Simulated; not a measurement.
# Mn2Ga2La, PBE +U: a self-consistent calculation at fixed positions

Program: an electronic-structure code (development build), plane waves with its own PAW datasets. The cell is a known structure type with other elements put in, then strained and with its atoms displaced. It was generated, and needn't be a real material.

## Input

Lengths are in Å, energies in eV and positions fractional. Keys for the starting density, mixing and convergence are left out.

```yaml
crystal:
  lattice:
    - [-0.025279, 4.227338, 0.011896]
    - [4.204159, -0.025279, -0.04583]
    - [2.148543, 2.085689, -5.460823]
  atoms:
    - { symbol: Mn, position: [0.738738, 0.244295, 0.505551], spin: 4.5, spin_axis: [0.59686, -0.50435, 0.62401] }
    - { symbol: Mn, position: [0.258645, 0.750481, 0.498112], spin: 4.5, spin_axis: [0.16137, 0.34861, -0.92327] }
    - { symbol: Ga, position: [0.381674, 0.389616, 0.237302] }
    - { symbol: Ga, position: [0.626177, 0.626558, 0.758407] }
    - { symbol: La, position: [0.995571, 0.994596, 0.999307] }
kpoints:
  mp_grid: { grid: [5, 5, 4], shift: [0.0, 0.5, 0.0] }
magnetization:
  noncollinear: true
  spin_orbit: false
scf:
  occupations: { method: fermi_dirac }
hamiltonian:
  pseudopotentials: { kind: paw }
  xc: pbe
  hubbard:
    projectors: all-electron-ortho-atomic
    sites: [{ species: Mn, l: d, u_eff: 5.52 }]
basis:
  ecutwfc: 420
```

## Result

- Free energy: -21611.0384 eV per cell, -4322.2077 eV per atom (its zero depends on the PAW datasets)
- Energy extrapolated to zero smearing: -21611.0045 eV per cell
- Valence electrons: 67
- k-points at the start of the run: 100
- Spin: spinor wavefunctions
- Total spin moment of the cell: about (0.0, 0.0, 0.0) μB

Electrons near each atom are the smooth valence density's integral over a sphere (radii in Å: Mn 1.40, Ga 1.40, La 1.40). The spheres may overlap, only waves up to 11 Å⁻¹ are summed, and the values aren't ionic charges. The spin moments are the program's own, under a smooth weight round each atom that overlaps its neighbours', so an atom can show some of a neighbour's spin and they needn't add up to the total.

| Atom | Electrons | Spin moment (x, y, z), μB |
|---|---|---|
| Mn 1 | 14.23 | 0.98, -1.92, 3.48 |
| Mn 2 | 14.23 | -0.98, 1.92, -3.49 |
| Ga 3 | 12.37 | 0.00, 0.00, 0.00 |
| Ga 4 | 12.41 | 0.00, 0.00, 0.00 |
| La 5 | 8.24 | 0.00, 0.00, 0.00 |

Eigenvalues of the Hubbard occupation matrices (spin and orbital together):

- Mn 1 3d: 0.06 0.06 0.07 0.07 0.10 0.98 0.98 0.98 0.98 0.99
- Mn 2 3d: 0.06 0.06 0.07 0.07 0.09 0.98 0.98 0.98 0.98 0.99

Long-wave Fourier components of the smooth valence density, as its integral over the cell times exp(-iG·r), in electrons:

| h k l | d, Å | Re | Im |
|---|---|---|---|
| 0 0 1 | 5.443 | -16.9 | 0.36 |
| 0 1 1 | 3.950 | -9.10 | 0.80 |
| 1 0 0 | 3.948 | -10.6 | 0.53 |
| 1 0 1 | 3.933 | -8.61 | 0.36 |
| 0 1 0 | 3.893 | -8.96 | 0.98 |
| 1 -1 0 | 2.998 | 1.54 | 0.62 |
| 1 1 1 | 2.963 | 1.46 | -1.14 |
| 0 1 2 | 2.777 | 14.1 | -0.12 |
| 1 0 -1 | 2.761 | 16.3 | -0.32 |
| 1 0 2 | 2.746 | 13.8 | 0.15 |
| 0 0 2 | 2.721 | 5.47 | -0.88 |
| 0 1 -1 | 2.718 | 13.3 | -0.63 |
| 1 -1 -1 | 2.648 | 22.7 | 0.04 |
| 1 1 2 | 2.615 | 23.0 | 0.18 |

This state isn't known to be the ground state.
